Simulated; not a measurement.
# Au2Rb2I6, a composed functional: a self-consistent calculation at fixed positions

Program: an electronic-structure code (development build), plane waves with its own PAW datasets. The cell is strained, with displaced atoms. It was generated, and needn't be a real material.

## Input

Lengths are in Å, energies in eV and positions fractional. Keys for the starting density, mixing and convergence are left out.

```yaml
crystal:
  lattice:
    - [3.393118, 3.969848, 5.922197]
    - [3.371515, -4.003265, 5.956995]
    - [8.64843, 0.023763, 0.059468]
  atoms:
    - { symbol: Au, position: [0.99089, 0.014288, 0.00336] }
    - { symbol: Au, position: [0.509233, 0.484867, 0.509397] }
    - { symbol: Rb, position: [0.733087, 0.72317, 0.767561] }
    - { symbol: Rb, position: [0.26247, 0.266434, 0.236568] }
    - { symbol: I, position: [0.250192, 0.818242, 0.188808] }
    - { symbol: I, position: [0.21181, 0.71351, 0.825213] }
    - { symbol: I, position: [0.743196, 0.189216, 0.831761] }
    - { symbol: I, position: [0.79548, 0.284239, 0.171152] }
    - { symbol: I, position: [0.701394, 0.721842, 0.355031] }
    - { symbol: I, position: [0.264755, 0.289699, 0.647545] }
kpoints:
  mp_grid: { grid: [3, 3, 3], shift: [0.0, 0.5, 0.5] }
magnetization:
  spin_polarized: false
scf:
  occupations: { method: methfessel_paxton, width: 0.063 }
  lower_state_search: "off"
hamiltonian:
  pseudopotentials: { kind: paw }
  xc: { exchange: r2scan, correlation: pbe }
basis:
  ecutwfc: 500
```

## Result

- Free energy: -78051.7898 eV per cell, -7805.1790 eV per atom (its zero depends on the PAW datasets)
- Energy extrapolated to zero smearing: -78051.7898 eV per cell
- Valence electrons: 158
- k-points at the start of the run: 14
- Spin: not polarised

Electrons near each atom are the smooth valence density's integral over a sphere (radii in Å: Au 1.40, Rb 1.40, I 1.40). The spheres may overlap, only waves up to 11 Å⁻¹ are summed, and the values aren't ionic charges.

| Atom | Electrons |
|---|---|
| Au 1 | 17.99 |
| Au 2 | 17.82 |
| Rb 3 | 7.45 |
| Rb 4 | 7.45 |
| I 5 | 15.13 |
| I 6 | 15.07 |
| I 7 | 15.20 |
| I 8 | 15.13 |
| I 9 | 15.16 |
| I 10 | 15.13 |

Long-wave Fourier components of the smooth valence density, as the integral over the cell of the density times exp(-iG·r), in electrons:

| h k l | d, Å | Re | Im |
|---|---|---|---|
| 0 0 1 | 7.486 | 10.4 | 0.10 |
| 0 1 0 | 6.639 | -3.22 | -3.25 |
| 1 0 0 | 6.585 | -0.21 | 1.04 |
| 1 1 1 | 6.482 | 9.55 | -0.06 |
| 1 1 0 | 5.916 | 45.1 | -2.92 |
| 1 0 1 | 5.843 | 46.9 | 2.06 |
| 0 1 1 | 5.819 | 46.1 | -5.74 |
| 0 1 -1 | 4.405 | 26.9 | 1.51 |
| 1 0 -1 | 4.364 | 28.2 | 2.15 |
| 1 1 2 | 4.275 | 11.5 | 1.70 |
| 1 -1 0 | 3.986 | 15.8 | 2.91 |
| 1 2 1 | 3.963 | 12.5 | -3.05 |
| 2 1 1 | 3.947 | 13.5 | -4.20 |
| 1 1 -1 | 3.806 | 55.8 | 0.55 |

This state isn't known to be the ground state.
